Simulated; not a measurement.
# GeP4O8, r2SCAN: a self-consistent calculation at fixed positions

Program: an electronic-structure code (development build), plane waves with its own PAW datasets. The cell is a known structure type with other elements put in, then strained and with its atoms displaced. It was generated, and needn't be a real material.

## Input

Lengths are in Å, energies in eV and positions fractional. Keys for the starting density, mixing and convergence are left out.

```yaml
crystal:
  lattice:
    - [0.034117, 2.900579, -0.013398]
    - [5.972028, -1.38121, 0.066321]
    - [-0.724619, 1.476964, -7.44396]
  atoms:
    - { symbol: Ge, position: [0.999594, 0.990894, 0.999422] }
    - { symbol: P, position: [0.748517, 0.155625, 0.640024] }
    - { symbol: P, position: [0.25083, 0.840721, 0.362884] }
    - { symbol: P, position: [0.446375, 0.640714, 0.715462] }
    - { symbol: P, position: [0.544521, 0.355229, 0.27812] }
    - { symbol: O, position: [0.185805, 0.11158, 0.78347] }
    - { symbol: O, position: [0.837371, 0.891118, 0.210628] }
    - { symbol: O, position: [0.636103, 0.831618, 0.538684] }
    - { symbol: O, position: [0.38679, 0.183379, 0.464449] }
    - { symbol: O, position: [0.439636, 0.814441, 0.930797] }
    - { symbol: O, position: [0.566113, 0.199434, 0.072273] }
    - { symbol: O, position: [0.910587, 0.474348, 0.686371] }
    - { symbol: O, position: [0.111393, 0.529325, 0.314451] }
kpoints:
  mp_grid: { grid: [6, 3, 3], shift: [0.5, 0.5, 0.0] }
magnetization:
  spin_polarized: false
scf:
  occupations: { method: fermi_dirac }
  lower_state_search: "off"
hamiltonian:
  pseudopotentials: { kind: paw }
  xc: r2scan
basis:
  ecutwfc: 500
```

## Result

- Free energy: -11871.9535 eV per cell, -913.2272 eV per atom (its zero depends on the PAW datasets)
- Energy extrapolated to zero smearing: -11871.9032 eV per cell
- Valence electrons: 82
- k-points at the start of the run: 27
- Spin: not polarised

Electrons near each atom are the smooth valence density's integral over a sphere (radii in Å: Ge 1.40, P 1.39, O 0.95). The spheres may overlap, only waves up to 11 Å⁻¹ are summed, and the values aren't ionic charges.

| Atom | Electrons |
|---|---|
| Ge 1 | 14.99 |
| P 2 | 5.79 |
| P 3 | 5.58 |
| P 4 | 6.11 |
| P 5 | 6.24 |
| O 6 | 5.91 |
| O 7 | 5.92 |
| O 8 | 5.83 |
| O 9 | 5.82 |
| O 10 | 5.92 |
| O 11 | 5.88 |
| O 12 | 5.89 |
| O 13 | 5.87 |

Long-wave Fourier components of the smooth valence density, as its integral over the cell times exp(-iG·r), in electrons:

| h k l | d, Å | Re | Im |
|---|---|---|---|
| 0 0 1 | 7.429 | 3.28 | 0.13 |
| 0 1 0 | 5.952 | 18.3 | 0.32 |
| 0 1 -1 | 4.915 | 13.9 | 0.45 |
| 0 1 1 | 4.416 | 15.5 | 0.98 |
| 0 0 2 | 3.715 | 4.81 | -0.66 |
| 0 1 -2 | 3.318 | 21.1 | 0.65 |
| 0 1 2 | 3.007 | 13.4 | 0.38 |
| 0 2 0 | 2.976 | 5.46 | 1.91 |
| 0 2 -1 | 2.873 | 0.03 | 1.02 |
| 1 0 0 | 2.792 | 3.55 | -0.25 |
| 1 0 1 | 2.775 | 8.03 | -0.02 |
| 1 -1 1 | 2.771 | 5.81 | -1.11 |
| 1 -1 0 | 2.736 | 4.82 | -0.70 |
| 0 2 1 | 2.664 | 11.5 | 1.74 |

This state isn't known to be the ground state.
